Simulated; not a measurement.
# Li2La2Ti2O8, r2SCAN: a self-consistent calculation at fixed positions

Program: an electronic-structure code (development build), plane waves with its own PAW datasets. The cell is strained, with displaced atoms. It was generated, and needn't be a real material.

## Input

Lengths are in Å, energies in eV and positions fractional. Keys for the starting density, mixing and convergence are left out.

```yaml
crystal:
  lattice:
    - [3.767135, 0.044881, 0.145422]
    - [0.044881, 3.917704, -0.075624]
    - [0.465858, -0.24226, 12.574749]
  atoms:
    - { symbol: Li, position: [0.004113, 0.030643, 0.01104] }
    - { symbol: Li, position: [0.489123, 0.4936, 0.998978] }
    - { symbol: La, position: [0.011259, 0.470189, 0.382634] }
    - { symbol: La, position: [0.491659, 0.995345, 0.626903] }
    - { symbol: Ti, position: [0.981937, 0.516274, 0.789492] }
    - { symbol: Ti, position: [0.474474, 0.020575, 0.212674] }
    - { symbol: O, position: [0.990626, 0.010314, 0.760826] }
    - { symbol: O, position: [0.498303, 0.481952, 0.766222] }
    - { symbol: O, position: [0.495859, 0.520592, 0.245259] }
    - { symbol: O, position: [0.998759, 0.984595, 0.240656] }
    - { symbol: O, position: [0.989911, 0.494504, 0.584797] }
    - { symbol: O, position: [0.498186, 0.972337, 0.413006] }
    - { symbol: O, position: [0.036919, 0.480201, 0.94309] }
    - { symbol: O, position: [0.513755, 0.9957, 0.061173] }
kpoints:
  mp_grid: { grid: [5, 5, 2], shift: [0.5, 0.5, 0.0] }
magnetization:
  spin_polarized: false
scf:
  occupations: { method: fermi_dirac }
  lower_state_search: "off"
hamiltonian:
  pseudopotentials: { kind: paw }
  xc: r2scan
basis:
  ecutwfc: 500
```

## Result

- Free energy: -22520.4351 eV per cell, -1608.6025 eV per atom (its zero depends on the PAW datasets)
- Energy extrapolated to zero smearing: -22520.4351 eV per cell
- Valence electrons: 100
- k-points at the start of the run: 26
- Spin: not polarised

Electrons near each atom are the smooth valence density's integral over a sphere (radii in Å: Li 1.40, La 1.40, Ti 1.40, O 0.95). The spheres may overlap, only waves up to 11 Å⁻¹ are summed, and the values aren't ionic charges.

| Atom | Electrons |
|---|---|
| Li 1 | 3.30 |
| Li 2 | 3.27 |
| La 3 | 8.13 |
| La 4 | 8.12 |
| Ti 5 | 11.69 |
| Ti 6 | 11.83 |
| O 7 | 5.76 |
| O 8 | 5.79 |
| O 9 | 5.75 |
| O 10 | 5.79 |
| O 11 | 5.62 |
| O 12 | 5.61 |
| O 13 | 5.66 |
| O 14 | 5.69 |

Long-wave Fourier components of the smooth valence density, as the integral over the cell of the density times exp(-iG·r), in electrons:

| h k l | d, Å | Re | Im |
|---|---|---|---|
| 0 0 1 | 12.540 | -0.99 | -0.06 |
| 0 0 2 | 6.270 | -21.2 | 0.69 |
| 0 0 3 | 4.180 | 2.13 | -0.83 |
| 0 1 0 | 3.915 | 0.04 | -1.18 |
| 0 1 -1 | 3.780 | -0.12 | 16.5 |
| 1 0 0 | 3.758 | -0.09 | -1.62 |
| 0 1 1 | 3.695 | 0.28 | -18.4 |
| 1 0 1 | 3.678 | -2.41 | 16.3 |
| 1 0 -1 | 3.527 | 1.92 | -17.5 |
| 0 1 -2 | 3.382 | -1.07 | 14.9 |
| 1 0 2 | 3.338 | 1.25 | 13.0 |
| 0 1 2 | 3.263 | -1.02 | -15.6 |
| 0 0 4 | 3.135 | 17.2 | -1.27 |
| 1 0 -2 | 3.120 | 0.25 | -12.8 |

This state isn't known to be the ground state.
